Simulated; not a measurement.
# SrTe, PBE: a self-consistent calculation at fixed positions

Program: an electronic-structure code (development build), plane waves with its own PAW datasets. The cell matches entry 9008730 of the Crystallography Open Database, at 0.972 times its volume per atom.

## Input

Lengths are in Å, energies in eV and positions fractional. Keys for the starting density, mixing and convergence are left out.

```yaml
crystal:
  lattice:
    - [0.0, 3.204345, 3.204345]
    - [3.204345, 0.0, 3.204345]
    - [3.204345, 3.204345, 0.0]
  atoms:
    - { symbol: Sr, position: [0.0, 0.0, 0.0] }
    - { symbol: Te, position: [0.5, 0.5, 0.5] }
kpoints:
  mp_grid: { grid: [5, 5, 5], shift: [0.0, 0.0, 0.0] }
magnetization:
  spin_polarized: false
scf:
  occupations: { method: fermi_dirac }
  lower_state_search: "off"
hamiltonian:
  pseudopotentials: { kind: paw }
  xc: pbe
basis:
  ecutwfc: 420
```

## Result

- Free energy: -10527.5038 eV per cell, -5263.7519 eV per atom (its zero depends on the PAW datasets)
- Energy extrapolated to zero smearing: -10527.5038 eV per cell
- Valence electrons: 26
- k-points at the start of the run: 10
- Spin: not polarised

Electrons near each atom are the smooth valence density's integral over a sphere (radii in Å: Sr 1.40, Te 1.40). The spheres may overlap, only waves up to 11 Å⁻¹ are summed, and the values aren't ionic charges.

| Atom | Electrons |
|---|---|
| Sr 1 | 8.07 |
| Te 2 | 14.30 |

Long-wave Fourier components of the smooth valence density, as its integral over the cell times exp(-iG·r), in electrons:

| h k l | d, Å | Re | Im |
|---|---|---|---|
| 0 0 1 | 3.700 | -5.40 | 0.00 |
| 0 1 0 | 3.700 | -5.40 | 0.00 |
| 1 0 0 | 3.700 | -5.40 | 0.00 |
| 1 1 1 | 3.700 | -5.40 | 0.00 |
| 0 1 1 | 3.204 | 15.0 | 0.00 |
| 1 0 1 | 3.204 | 15.0 | 0.00 |
| 1 1 0 | 3.204 | 15.0 | 0.00 |
| 0 1 -1 | 2.266 | 10.0 | 0.00 |
| 1 0 -1 | 2.266 | 10.0 | 0.00 |
| 1 1 2 | 2.266 | 10.0 | 0.00 |
| 1 2 1 | 2.266 | 10.0 | 0.00 |
| 1 -1 0 | 2.266 | 10.0 | 0.00 |
| 2 1 1 | 2.266 | 10.0 | 0.00 |
| 0 1 2 | 1.932 | -3.49 | 0.00 |

This state isn't known to be the ground state.
